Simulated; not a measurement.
# Sc4Au4, PBEsol: a self-consistent calculation at fixed positions

Program: an electronic-structure code (development build), plane waves with its own PAW datasets. The cell is disordered. It was generated, and needn't be a real material.

## Input

Lengths are in Å, energies in eV and positions fractional. Keys for the starting density, mixing and convergence are left out.

```yaml
crystal:
  lattice:
    - [5.622183, 0.343346, -0.682276]
    - [-0.210496, 5.312574, 0.678044]
    - [0.038685, -0.046537, 5.134617]
  atoms:
    - { symbol: Sc, position: [0.282228, 0.992748, 0.096344] }
    - { symbol: Sc, position: [0.804125, 0.211528, 0.181424] }
    - { symbol: Sc, position: [0.413833, 0.483988, 0.852674] }
    - { symbol: Sc, position: [0.916821, 0.429283, 0.667417] }
    - { symbol: Au, position: [0.263483, 0.408453, 0.34763] }
    - { symbol: Au, position: [0.861321, 0.881715, 0.834805] }
    - { symbol: Au, position: [0.455705, 0.027453, 0.623206] }
    - { symbol: Au, position: [0.676409, 0.698306, 0.237938] }
kpoints:
  mp_grid: { grid: [3, 4, 4], shift: [0.0, 0.5, 0.0] }
magnetization:
  spin_polarized: false
scf:
  occupations: { method: fermi_dirac, width: 0.1074 }
  lower_state_search: "off"
hamiltonian:
  pseudopotentials: { kind: paw }
  xc: pbesol
basis:
  ecutwfc: 420
```

## Result

- Free energy: -60475.3596 eV per cell, -7559.4199 eV per atom (its zero depends on the PAW datasets)
- Energy extrapolated to zero smearing: -60475.2203 eV per cell
- Valence electrons: 120
- k-points at the start of the run: 24
- Spin: not polarised

Electrons near each atom are the smooth valence density's integral over a sphere (radii in Å: Sc 1.40, Au 1.40). The spheres may overlap, only waves up to 11 Å⁻¹ are summed, and the values aren't ionic charges.

| Atom | Electrons |
|---|---|
| Sc 1 | 9.74 |
| Sc 2 | 9.72 |
| Sc 3 | 9.77 |
| Sc 4 | 9.72 |
| Au 5 | 18.09 |
| Au 6 | 18.11 |
| Au 7 | 18.08 |
| Au 8 | 18.07 |

Long-wave Fourier components of the smooth valence density, as its integral over the cell times exp(-iG·r), in electrons:

| h k l | d, Å | Re | Im |
|---|---|---|---|
| 1 0 0 | 5.636 | -12.6 | 5.86 |
| 0 1 0 | 5.322 | 3.20 | 1.63 |
| 0 0 1 | 5.066 | 0.61 | -2.34 |
| 1 0 -1 | 4.003 | 10.6 | 5.33 |
| 0 1 1 | 3.908 | 5.15 | 25.1 |
| 1 1 0 | 3.908 | -23.1 | 5.08 |
| 1 -1 0 | 3.833 | 14.8 | 8.03 |
| 1 0 1 | 3.569 | 3.57 | 13.9 |
| 0 1 -1 | 3.469 | 9.45 | -4.41 |
| 1 -1 -1 | 3.330 | 4.20 | 8.10 |
| 1 1 1 | 3.105 | 5.81 | -0.20 |
| 1 1 -1 | 3.083 | 29.5 | -0.34 |
| 1 -1 1 | 2.841 | 21.6 | -11.8 |
| 2 0 0 | 2.818 | -14.2 | 26.1 |

This state isn't known to be the ground state.
